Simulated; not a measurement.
# Ti4Ge2O8, PBE: a self-consistent calculation at fixed positions

Program: an electronic-structure code (development build), plane waves with its own PAW datasets. The cell is a known structure type with other elements put in, then strained and with its atoms displaced. It was generated, and needn't be a real material.

## Input

Lengths are in Å, energies in eV and positions fractional. Keys for the starting density, mixing and convergence are left out.

```yaml
crystal:
  lattice:
    - [-0.054824, 4.108972, 4.086275]
    - [4.082085, -0.058208, 4.089659]
    - [4.054621, 4.084892, -0.030744]
  atoms:
    - { symbol: Ti, position: [0.502598, 0.508, 0.495409] }
    - { symbol: Ti, position: [0.049463, 0.489893, 0.486931] }
    - { symbol: Ti, position: [0.489736, 0.47045, 0.008287] }
    - { symbol: Ti, position: [0.487011, 0.019902, 0.513732] }
    - { symbol: Ge, position: [0.125093, 0.118182, 0.123414] }
    - { symbol: Ge, position: [0.898042, 0.892186, 0.884235] }
    - { symbol: O, position: [0.232454, 0.248627, 0.230869] }
    - { symbol: O, position: [0.260607, 0.75032, 0.744609] }
    - { symbol: O, position: [0.243458, 0.246609, 0.763464] }
    - { symbol: O, position: [0.723517, 0.210187, 0.786485] }
    - { symbol: O, position: [0.776737, 0.199124, 0.280566] }
    - { symbol: O, position: [0.764545, 0.754236, 0.735739] }
    - { symbol: O, position: [0.214666, 0.78255, 0.275039] }
    - { symbol: O, position: [0.752249, 0.759749, 0.221627] }
kpoints:
  mp_grid: { grid: [4, 4, 4], shift: [0.5, 0.5, 0.5] }
magnetization:
  spin_polarized: false
scf:
  occupations: { method: fermi_dirac }
  lower_state_search: "off"
hamiltonian:
  pseudopotentials: { kind: paw }
  xc: pbe
basis:
  ecutwfc: 420
```

## Result

- Free energy: -23132.0680 eV per cell, -1652.2906 eV per atom (its zero depends on the PAW datasets)
- Energy extrapolated to zero smearing: -23131.9392 eV per cell
- Valence electrons: 124
- k-points at the start of the run: 32
- Spin: not polarised

Electrons near each atom are the smooth valence density's integral over a sphere (radii in Å: Ti 1.40, Ge 1.40, O 0.95). The spheres may overlap, only waves up to 11 Å⁻¹ are summed, and the values aren't ionic charges.

| Atom | Electrons |
|---|---|
| Ti 1 | 11.52 |
| Ti 2 | 11.74 |
| Ti 3 | 11.57 |
| Ti 4 | 11.78 |
| Ge 5 | 16.51 |
| Ge 6 | 15.89 |
| O 7 | 5.99 |
| O 8 | 5.89 |
| O 9 | 5.94 |
| O 10 | 6.00 |
| O 11 | 5.92 |
| O 12 | 5.73 |
| O 13 | 5.98 |
| O 14 | 5.92 |

Long-wave Fourier components of the smooth valence density, as its integral over the cell times exp(-iG·r), in electrons:

| h k l | d, Å | Re | Im |
|---|---|---|---|
| 0 1 0 | 4.778 | 3.21 | -3.36 |
| 1 0 0 | 4.773 | 0.05 | -5.41 |
| 0 0 1 | 4.736 | -1.49 | -1.12 |
| 1 1 1 | 4.689 | 1.83 | 0.79 |
| 1 0 1 | 4.125 | 2.20 | -0.68 |
| 1 1 0 | 4.103 | 2.74 | 6.70 |
| 0 1 1 | 4.095 | 2.26 | -1.51 |
| 1 -1 0 | 2.936 | 20.4 | 1.17 |
| 0 1 -1 | 2.921 | 19.0 | -2.51 |
| 1 0 -1 | 2.908 | 18.7 | 5.11 |
| 2 1 1 | 2.897 | -18.5 | -4.40 |
| 1 2 1 | 2.889 | -18.2 | -1.54 |
| 1 1 2 | 2.878 | -18.1 | 11.0 |
| 1 -1 1 | 2.503 | 26.7 | -4.06 |

This state isn't known to be the ground state.
